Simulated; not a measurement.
# Cu2Lu8Mn4, r2SCAN: a self-consistent calculation at fixed positions

Program: an electronic-structure code (development build), plane waves with its own PAW datasets. The cell is a known structure type with other elements put in, at an estimated volume. It was generated, and needn't be a real material.

## Input

Lengths are in Å, energies in eV and positions fractional. Keys for the starting density, mixing and convergence are left out.

```yaml
crystal:
  lattice:
    - [0.0, 5.246903, 5.246903]
    - [5.246903, 0.0, 5.246903]
    - [5.246903, 5.246903, 0.0]
  atoms:
    - { symbol: Cu, position: [0.0, 0.0, 0.0] }
    - { symbol: Cu, position: [0.25, 0.25, 0.25] }
    - { symbol: Lu, position: [0.382, 0.382, 0.382] }
    - { symbol: Lu, position: [0.396, 0.868, 0.868] }
    - { symbol: Lu, position: [0.382, 0.382, 0.854] }
    - { symbol: Lu, position: [0.868, 0.396, 0.868] }
    - { symbol: Lu, position: [0.854, 0.382, 0.382] }
    - { symbol: Lu, position: [0.868, 0.868, 0.868] }
    - { symbol: Lu, position: [0.382, 0.854, 0.382] }
    - { symbol: Lu, position: [0.868, 0.868, 0.396] }
    - { symbol: Mn, position: [0.625, 0.625, 0.625] }
    - { symbol: Mn, position: [0.125, 0.625, 0.625] }
    - { symbol: Mn, position: [0.625, 0.625, 0.125] }
    - { symbol: Mn, position: [0.625, 0.125, 0.625] }
kpoints:
  mp_grid: { grid: [3, 3, 3], shift: [0.0, 0.0, 0.0] }
magnetization:
  spin_polarized: false
scf:
  occupations: { method: fermi_dirac, width: 0.0186 }
  lower_state_search: "off"
hamiltonian:
  pseudopotentials: { kind: paw }
  xc: r2scan
basis:
  ecutwfc: 500
```

## Result

- Free energy: -146814.1441 eV per cell, -10486.7246 eV per atom (its zero depends on the PAW datasets)
- Energy extrapolated to zero smearing: -146814.1381 eV per cell
- Valence electrons: 298
- k-points at the start of the run: 4
- Spin: not polarised

Electrons near each atom are the smooth valence density's integral over a sphere (radii in Å: Cu 1.40, Lu 1.40, Mn 1.40). The spheres may overlap, only waves up to 11 Å⁻¹ are summed, and the values aren't ionic charges.

| Atom | Electrons |
|---|---|
| Cu 1 | 18.96 |
| Cu 2 | 18.96 |
| Lu 3 | 23.21 |
| Lu 4 | 23.21 |
| Lu 5 | 23.21 |
| Lu 6 | 23.21 |
| Lu 7 | 23.21 |
| Lu 8 | 23.21 |
| Lu 9 | 23.21 |
| Lu 10 | 23.21 |
| Mn 11 | 14.98 |
| Mn 12 | 14.98 |
| Mn 13 | 14.98 |
| Mn 14 | 14.98 |

Long-wave Fourier components of the smooth valence density, as its integral over the cell times exp(-iG·r), in electrons:

| h k l | d, Å | Re | Im |
|---|---|---|---|
| 0 0 1 | 6.059 | -10.0 | 10.0 |
| 0 1 0 | 6.059 | -10.0 | 10.0 |
| 1 0 0 | 6.059 | -10.0 | 10.0 |
| 1 1 1 | 6.059 | -10.0 | -10.0 |
| 0 1 -1 | 3.710 | 32.9 | 0.00 |
| 1 0 -1 | 3.710 | 32.9 | 0.00 |
| 1 1 2 | 3.710 | 32.9 | 0.00 |
| 1 2 1 | 3.710 | 32.9 | 0.00 |
| 1 -1 0 | 3.710 | 32.9 | 0.00 |
| 2 1 1 | 3.710 | 32.9 | 0.00 |
| 0 1 2 | 3.164 | 28.0 | 28.0 |
| 0 2 1 | 3.164 | 28.0 | 28.0 |
| 1 0 2 | 3.164 | 28.0 | 28.0 |
| 1 1 -1 | 3.164 | 28.0 | -28.0 |

This state isn't known to be the ground state.
